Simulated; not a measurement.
# AgRe2Pr, PBE: a self-consistent calculation at fixed positions

Program: an electronic-structure code (development build), plane waves with its own PAW datasets. The cell is a known structure type with other elements put in, then strained and with its atoms displaced. It was generated, and needn't be a real material.

## Input

Lengths are in Å, energies in eV and positions fractional. Keys for the starting density, mixing and convergence are left out.

```yaml
crystal:
  lattice:
    - [0.044855, 3.541575, 3.581297]
    - [3.625255, 0.024832, 3.601319]
    - [3.582259, 3.518601, 0.067829]
  atoms:
    - { symbol: Ag, position: [0.103599, 0.983895, 0.942084] }
    - { symbol: Re, position: [0.228359, 0.280105, 0.221799] }
    - { symbol: Re, position: [0.867467, 0.62985, 0.730958] }
    - { symbol: Pr, position: [0.519612, 0.522286, 0.442014] }
kpoints:
  mp_grid: { grid: [5, 5, 5], shift: [0.5, 0.0, 0.5] }
magnetization:
  spin_polarized: false
scf:
  occupations: { method: fermi_dirac }
  lower_state_search: "off"
hamiltonian:
  pseudopotentials: { kind: paw }
  xc: pbe
basis:
  ecutwfc: 420
```

## Result

- Free energy: -36256.6390 eV per cell, -9064.1597 eV per atom (its zero depends on the PAW datasets)
- Energy extrapolated to zero smearing: -36256.4574 eV per cell
- Valence electrons: 62
- k-points at the start of the run: 63
- Spin: not polarised

Electrons near each atom are the smooth valence density's integral over a sphere (radii in Å: Ag 1.40, Re 1.40, Pr 1.40). The spheres may overlap, only waves up to 11 Å⁻¹ are summed, and the values aren't ionic charges.

| Atom | Electrons |
|---|---|
| Ag 1 | 18.08 |
| Re 2 | 13.28 |
| Re 3 | 13.36 |
| Pr 4 | 10.63 |

Long-wave Fourier components of the smooth valence density, as its integral over the cell times exp(-iG·r), in electrons:

| h k l | d, Å | Re | Im |
|---|---|---|---|
| 1 1 1 | 4.154 | 6.97 | -3.60 |
| 0 1 0 | 4.115 | -2.35 | -0.09 |
| 1 0 0 | 4.085 | 12.8 | -10.9 |
| 0 0 1 | 4.050 | 7.23 | 2.60 |
| 0 1 1 | 3.580 | 3.59 | 0.57 |
| 1 1 0 | 3.556 | -0.51 | -8.81 |
| 1 0 1 | 3.517 | 3.26 | 0.31 |
| 1 2 1 | 2.555 | 26.2 | 3.72 |
| 2 1 1 | 2.518 | 23.0 | -10.1 |
| 1 1 2 | 2.510 | 27.0 | 7.37 |
| 1 -1 0 | 2.509 | 18.5 | -11.7 |
| 1 0 -1 | 2.493 | 19.8 | -16.1 |
| 0 1 -1 | 2.484 | 25.1 | -3.20 |
| 1 2 2 | 2.172 | 2.19 | -0.82 |

This state isn't known to be the ground state.
